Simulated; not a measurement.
# Y3Cr2O8, a composed functional +U: a self-consistent calculation at fixed positions

Program: an electronic-structure code (development build), plane waves with its own PAW datasets. The cell is a known structure type with other elements put in, then strained and with its atoms displaced. It was generated, and needn't be a real material.

## Input

Lengths are in Å, energies in eV and positions fractional. Keys for the starting density, mixing and convergence are left out.

```yaml
crystal:
  lattice:
    - [2.729579, 4.6847, -0.064869]
    - [-2.670848, 4.650791, -0.06421]
    - [-0.020377, -3.202142, 6.478412]
  atoms:
    - { symbol: "Y", position: [0.987665, 0.00585, 0.002668] }
    - { symbol: "Y", position: [0.202577, 0.202811, 0.599671] }
    - { symbol: "Y", position: [0.781703, 0.808928, 0.384597] }
    - { symbol: Cr, position: [0.403566, 0.408269, 0.216515] }
    - { symbol: Cr, position: [0.589264, 0.594627, 0.780315] }
    - { symbol: O, position: [0.337293, 0.316373, 0.970437] }
    - { symbol: O, position: [0.684721, 0.666923, 0.028712] }
    - { symbol: O, position: [0.723263, 0.232785, 0.694432] }
    - { symbol: O, position: [0.726951, 0.737208, 0.694519] }
    - { symbol: O, position: [0.23095, 0.730717, 0.69227] }
    - { symbol: O, position: [0.269438, 0.765863, 0.310157] }
    - { symbol: O, position: [0.781678, 0.265049, 0.311434] }
    - { symbol: O, position: [0.269091, 0.267742, 0.316753] }
kpoints:
  mp_grid: { grid: [4, 4, 3], shift: [0.5, 0.5, 0.0] }
magnetization:
  spin_polarized: false
scf:
  occupations: { method: fermi_dirac }
  lower_state_search: "off"
hamiltonian:
  pseudopotentials: { kind: paw }
  xc: { exchange: { rpbe: 0.3, slater: 0.7 }, correlation: pbesol }
  hubbard:
    projectors: atomic
    sites:
      - { species: Cr, l: d, u_eff: 2.77 }
      - { species: O, l: p, u_eff: 6.07 }
basis:
  ecutwfc: 420
```

## Result

- Free energy: -22354.5767 eV per cell, -1719.5828 eV per atom (its zero depends on the PAW datasets)
- Energy extrapolated to zero smearing: -22354.4087 eV per cell
- Valence electrons: 109
- k-points at the start of the run: 24
- Spin: not polarised

Electrons near each atom are the smooth valence density's integral over a sphere (radii in Å: Y 1.40, Cr 1.40, O 0.95). The spheres may overlap, only waves up to 11 Å⁻¹ are summed, and the values aren't ionic charges.

| Atom | Electrons |
|---|---|
| Y 1 | 8.53 |
| Y 2 | 8.72 |
| Y 3 | 8.70 |
| Cr 4 | 16.83 |
| Cr 5 | 17.22 |
| O 6 | 5.86 |
| O 7 | 5.85 |
| O 8 | 5.83 |
| O 9 | 5.79 |
| O 10 | 5.82 |
| O 11 | 5.85 |
| O 12 | 5.78 |
| O 13 | 5.77 |

Eigenvalues of the Hubbard occupation matrices (for one spin):

- Cr 4 3d: 0.45 0.48 0.49 0.69 0.77
- Cr 5 3d: 0.48 0.49 0.50 0.71 0.72
- O 6 2p: 0.90 0.93 0.93
- O 7 2p: 0.91 0.93 0.93
- O 8 2p: 0.91 0.93 0.94
- O 9 2p: 0.91 0.93 0.94
- O 10 2p: 0.91 0.93 0.94
- O 11 2p: 0.91 0.93 0.94
- O 12 2p: 0.91 0.93 0.94
- O 13 2p: 0.91 0.93 0.94

Long-wave Fourier components of the smooth valence density, as its integral over the cell times exp(-iG·r), in electrons:

| h k l | d, Å | Re | Im |
|---|---|---|---|
| 0 0 1 | 6.434 | -1.43 | -0.52 |
| 1 1 -1 | 4.565 | -12.0 | 0.30 |
| 1 0 0 | 4.552 | -14.1 | 0.58 |
| 0 1 0 | 4.505 | -12.6 | -0.58 |
| 1 0 -1 | 4.249 | 7.66 | 2.41 |
| 0 1 -1 | 4.211 | 7.08 | 0.68 |
| 1 1 0 | 4.156 | 7.74 | 0.41 |
| 1 1 -2 | 3.402 | -15.7 | 0.31 |
| 1 0 1 | 3.343 | -14.8 | 0.28 |
| 0 1 1 | 3.325 | -15.6 | -0.05 |
| 0 0 2 | 3.217 | -21.9 | 0.62 |
| 1 0 -2 | 3.004 | 21.5 | -0.18 |
| 0 1 -2 | 2.990 | 20.9 | -2.61 |
| 1 1 1 | 2.934 | 21.1 | 1.20 |

This state isn't known to be the ground state.
